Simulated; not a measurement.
# Ni2K2O6, r2SCAN +U: a self-consistent calculation at fixed positions

Program: an electronic-structure code (development build), plane waves with its own PAW datasets. The cell is a slab in vacuum. It was generated, and needn't be a real material.

## Input

Lengths are in Å, energies in eV and positions fractional. Keys for the starting density, mixing and convergence are left out.

```yaml
crystal:
  lattice:
    - [5.582479, 0.0, 0.0]
    - [0.841869, -3.082546, 0.0]
    - [0.0, 0.0, 22.98071252]
  atoms:
    - { symbol: Ni, position: [0.009054, 0.109501, 0.60908037], spin: 2.0 }
    - { symbol: Ni, position: [0.974352, 0.044879, 0.45845805], spin: -2.0 }
    - { symbol: K, position: [0.489768, 0.258848, 0.52937028], spin: 0.0 }
    - { symbol: K, position: [0.475725, 0.786114, 0.36987539], spin: 0.0 }
    - { symbol: O, position: [0.143252, 0.964611, 0.53690255], spin: 0.0 }
    - { symbol: O, position: [0.839989, 0.048829, 0.37402112], spin: 0.0 }
    - { symbol: O, position: [0.753375, 0.706436, 0.58393809], spin: 0.0 }
    - { symbol: O, position: [0.244675, 0.450047, 0.42627956], spin: 0.0 }
    - { symbol: O, position: [0.297658, 0.34784, 0.63012461], spin: 0.0 }
    - { symbol: O, position: [0.774752, 0.662205, 0.46380417], spin: 0.0 }
kpoints:
  mp_grid: { grid: [4, 6, 1], shift: [0.0, 0.0, 0.0] }
magnetization:
  spin_polarized: true
scf:
  occupations: { method: fermi_dirac }
hamiltonian:
  pseudopotentials: { kind: paw }
  xc: r2scan
  hubbard:
    projectors: all-electron-ortho-atomic
    sites: [{ species: Ni, l: d, u_eff: 5.19 }]
efield:
  axis: 3
  dipole_correction: true
basis:
  ecutwfc: 500
```

## Result

- Free energy: -18171.3683 eV per cell, -1817.1368 eV per atom (its zero depends on the PAW datasets)
- Energy extrapolated to zero smearing: -18171.3179 eV per cell
- Valence electrons: 90
- k-points at the start of the run: 14
- Spin: collinear
- Total spin moment of the cell: about 6.0 μB

Electrons near each atom are the smooth valence density's integral over a sphere (radii in Å: Ni 1.38, K 1.40, O 0.95). The spheres may overlap, only waves up to 11 Å⁻¹ are summed, and the values aren't ionic charges. The spin moments are the program's own, from other spheres that don't overlap.

| Atom | Electrons | Spin moment, μB |
|---|---|---|
| Ni 1 | 17.45 | 1.70 |
| Ni 2 | 17.66 | -1.49 |
| K 3 | 8.04 | 0.03 |
| K 4 | 8.00 | 0.01 |
| O 5 | 5.55 | 0.73 |
| O 6 | 5.34 | 1.06 |
| O 7 | 5.40 | 0.93 |
| O 8 | 5.42 | 0.84 |
| O 9 | 5.34 | 1.00 |
| O 10 | 5.55 | 0.61 |

Long-wave Fourier components of the smooth valence density, as its integral over the cell times exp(-iG·r), in electrons:

| h k l | d, Å | Re | Im |
|---|---|---|---|
| 0 0 1 | 22.981 | -76.4 | 2.35 |
| 0 0 2 | 11.490 | 42.8 | -3.40 |
| 0 0 3 | 7.660 | -6.04 | 1.89 |
| 0 0 4 | 5.745 | -17.5 | 2.87 |
| 1 0 0 | 5.385 | 23.4 | 0.61 |
| 1 0 1 | 5.243 | -16.4 | 5.81 |
| 1 0 -1 | 5.243 | -25.8 | -8.14 |
| 1 0 2 | 4.876 | 8.32 | -6.09 |
| 1 0 -2 | 4.876 | 20.7 | 10.8 |
| 0 0 5 | 4.596 | 21.5 | -10.1 |
| 1 0 3 | 4.405 | -1.59 | -0.95 |
| 1 0 -3 | 4.405 | -9.14 | -5.34 |
| 1 0 4 | 3.929 | -3.58 | 12.3 |
| 1 0 -4 | 3.929 | -3.82 | -6.88 |

This state isn't known to be the ground state.
